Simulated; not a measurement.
# Ru4Ho2Si4, BLYP: a self-consistent calculation at fixed positions

Program: an electronic-structure code (development build), plane waves with its own PAW datasets. The cell is a slab in vacuum. It was generated, and needn't be a real material.

## Input

Lengths are in Å, energies in eV and positions fractional. Keys for the starting density, mixing and convergence are left out.

```yaml
crystal:
  lattice:
    - [4.02542, 0.0, 0.0]
    - [0.047781, -3.991048, 0.0]
    - [0.0, 0.0, 25.58593821]
  atoms:
    - { symbol: Ru, position: [0.319114, 0.812035, 0.33441094] }
    - { symbol: Ru, position: [0.829878, 0.283142, 0.52392763] }
    - { symbol: Ru, position: [0.812699, 0.306958, 0.33221373] }
    - { symbol: Ru, position: [0.319515, 0.795195, 0.52694594] }
    - { symbol: Ho, position: [0.292551, 0.278928, 0.428273] }
    - { symbol: Ho, position: [0.851441, 0.784556, 0.61035492] }
    - { symbol: Si, position: [0.790409, 0.800201, 0.47860416] }
    - { symbol: Si, position: [0.32854, 0.285111, 0.66778627] }
    - { symbol: Si, position: [0.805133, 0.813909, 0.38307156] }
    - { symbol: Si, position: [0.321826, 0.305587, 0.5688622] }
kpoints:
  mp_grid: { grid: [5, 5, 1], shift: [0.5, 0.0, 0.0] }
magnetization:
  spin_polarized: false
scf:
  occupations: { method: fermi_dirac }
  lower_state_search: "off"
hamiltonian:
  pseudopotentials: { kind: paw }
  xc: blyp
efield:
  axis: 3
  dipole_correction: true
  amplitude: -0.166
basis:
  ecutwfc: 420
```

## Result

- Free energy: -48807.5588 eV per cell, -4880.7559 eV per atom (its zero depends on the PAW datasets)
- Energy extrapolated to zero smearing: -48806.8320 eV per cell
- Valence electrons: 122
- k-points at the start of the run: 13
- Spin: not polarised

Electrons near each atom are the smooth valence density's integral over a sphere (radii in Å: Ru 1.40, Ho 1.40, Si 1.40). The spheres may overlap, only waves up to 11 Å⁻¹ are summed, and the values aren't ionic charges.

| Atom | Electrons |
|---|---|
| Ru 1 | 15.14 |
| Ru 2 | 15.76 |
| Ru 3 | 15.10 |
| Ru 4 | 15.79 |
| Ho 5 | 19.02 |
| Ho 6 | 19.04 |
| Si 7 | 4.24 |
| Si 8 | 2.95 |
| Si 9 | 4.05 |
| Si 10 | 4.40 |

Long-wave Fourier components of the smooth valence density, as its integral over the cell times exp(-iG·r), in electrons:

| h k l | d, Å | Re | Im |
|---|---|---|---|
| 0 0 1 | 25.586 | -94.3 | -16.3 |
| 0 0 2 | 12.793 | 34.8 | 11.7 |
| 0 0 3 | 8.529 | 9.96 | 10.9 |
| 0 0 4 | 6.396 | -15.4 | -28.3 |
| 0 0 5 | 5.117 | -3.70 | 22.7 |
| 0 0 6 | 4.264 | 16.4 | -1.25 |
| 1 0 0 | 4.025 | 4.92 | -2.51 |
| 0 1 0 | 3.991 | 2.08 | -0.57 |
| 1 0 1 | 3.976 | -14.3 | 10.2 |
| 1 0 -1 | 3.976 | 6.99 | -3.03 |
| 0 1 1 | 3.943 | -14.7 | 3.88 |
| 0 1 -1 | 3.943 | 11.8 | -0.32 |
| 1 0 2 | 3.840 | 19.2 | -16.7 |
| 1 0 -2 | 3.840 | -18.4 | 4.78 |

This state isn't known to be the ground state.
